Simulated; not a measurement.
# Si4Sb8, revPBE: a self-consistent calculation at fixed positions

Program: an electronic-structure code (development build), plane waves with its own PAW datasets. The cell is a known structure type with other elements put in, then strained and with its atoms displaced. It was generated, and needn't be a real material.

## Input

Lengths are in Å, energies in eV and positions fractional. Keys for the starting density, mixing and convergence are left out.

```yaml
crystal:
  lattice:
    - [6.485267, -0.004446, -0.050443]
    - [-0.004446, 6.581067, 0.006645]
    - [-0.050443, 0.006645, 6.490215]
  atoms:
    - { symbol: Si, position: [0.966322, 0.984319, 0.999973] }
    - { symbol: Si, position: [0.523963, 0.999037, 0.519787] }
    - { symbol: Si, position: [0.525163, 0.516012, 0.006854] }
    - { symbol: Si, position: [0.011925, 0.513861, 0.491553] }
    - { symbol: Sb, position: [0.350025, 0.390949, 0.379362] }
    - { symbol: Sb, position: [0.098986, 0.632242, 0.882683] }
    - { symbol: Sb, position: [0.895011, 0.110531, 0.580434] }
    - { symbol: Sb, position: [0.618014, 0.887854, 0.158127] }
    - { symbol: Sb, position: [0.588695, 0.588869, 0.637549] }
    - { symbol: Sb, position: [0.8819, 0.368591, 0.106165] }
    - { symbol: Sb, position: [0.135249, 0.874392, 0.427162] }
    - { symbol: Sb, position: [0.395334, 0.127248, 0.853936] }
kpoints:
  mp_grid: { grid: [3, 3, 3], shift: [0.5, 0.5, 0.0] }
magnetization:
  spin_polarized: false
scf:
  occupations: { method: fermi_dirac }
  lower_state_search: "off"
hamiltonian:
  pseudopotentials: { kind: paw }
  xc: revpbe
basis:
  ecutwfc: 420
```

## Result

- Free energy: -54471.1370 eV per cell, -4539.2614 eV per atom (its zero depends on the PAW datasets)
- Energy extrapolated to zero smearing: -54471.0567 eV per cell
- Valence electrons: 136
- k-points at the start of the run: 14
- Spin: not polarised

Electrons near each atom are the smooth valence density's integral over a sphere (radii in Å: Si 1.40, Sb 1.40). The spheres may overlap, only waves up to 11 Å⁻¹ are summed, and the values aren't ionic charges.

| Atom | Electrons |
|---|---|
| Si 1 | 3.25 |
| Si 2 | 3.50 |
| Si 3 | 3.36 |
| Si 4 | 3.42 |
| Sb 5 | 13.28 |
| Sb 6 | 13.20 |
| Sb 7 | 13.36 |
| Sb 8 | 13.23 |
| Sb 9 | 13.25 |
| Sb 10 | 13.24 |
| Sb 11 | 13.38 |
| Sb 12 | 13.14 |

Long-wave Fourier components of the smooth valence density, as its integral over the cell times exp(-iG·r), in electrons:

| h k l | d, Å | Re | Im |
|---|---|---|---|
| 0 1 0 | 6.581 | -0.54 | -0.40 |
| 0 0 1 | 6.490 | -6.11 | 1.74 |
| 1 0 0 | 6.485 | 0.47 | -2.09 |
| 0 1 1 | 4.625 | -5.03 | -2.09 |
| 1 0 -1 | 4.623 | -3.29 | 7.34 |
| 1 -1 0 | 4.622 | -1.14 | 1.72 |
| 0 1 -1 | 4.616 | -3.86 | 0.84 |
| 1 1 0 | 4.616 | 3.02 | 2.85 |
| 1 0 1 | 4.552 | 2.93 | 5.04 |
| 1 -1 -1 | 3.787 | -36.8 | -5.17 |
| 1 1 -1 | 3.779 | -27.0 | -4.34 |
| 1 1 1 | 3.744 | -27.1 | 3.38 |
| 1 -1 1 | 3.743 | -14.5 | -1.30 |
| 0 2 0 | 3.291 | 12.7 | 0.62 |

This state isn't known to be the ground state.
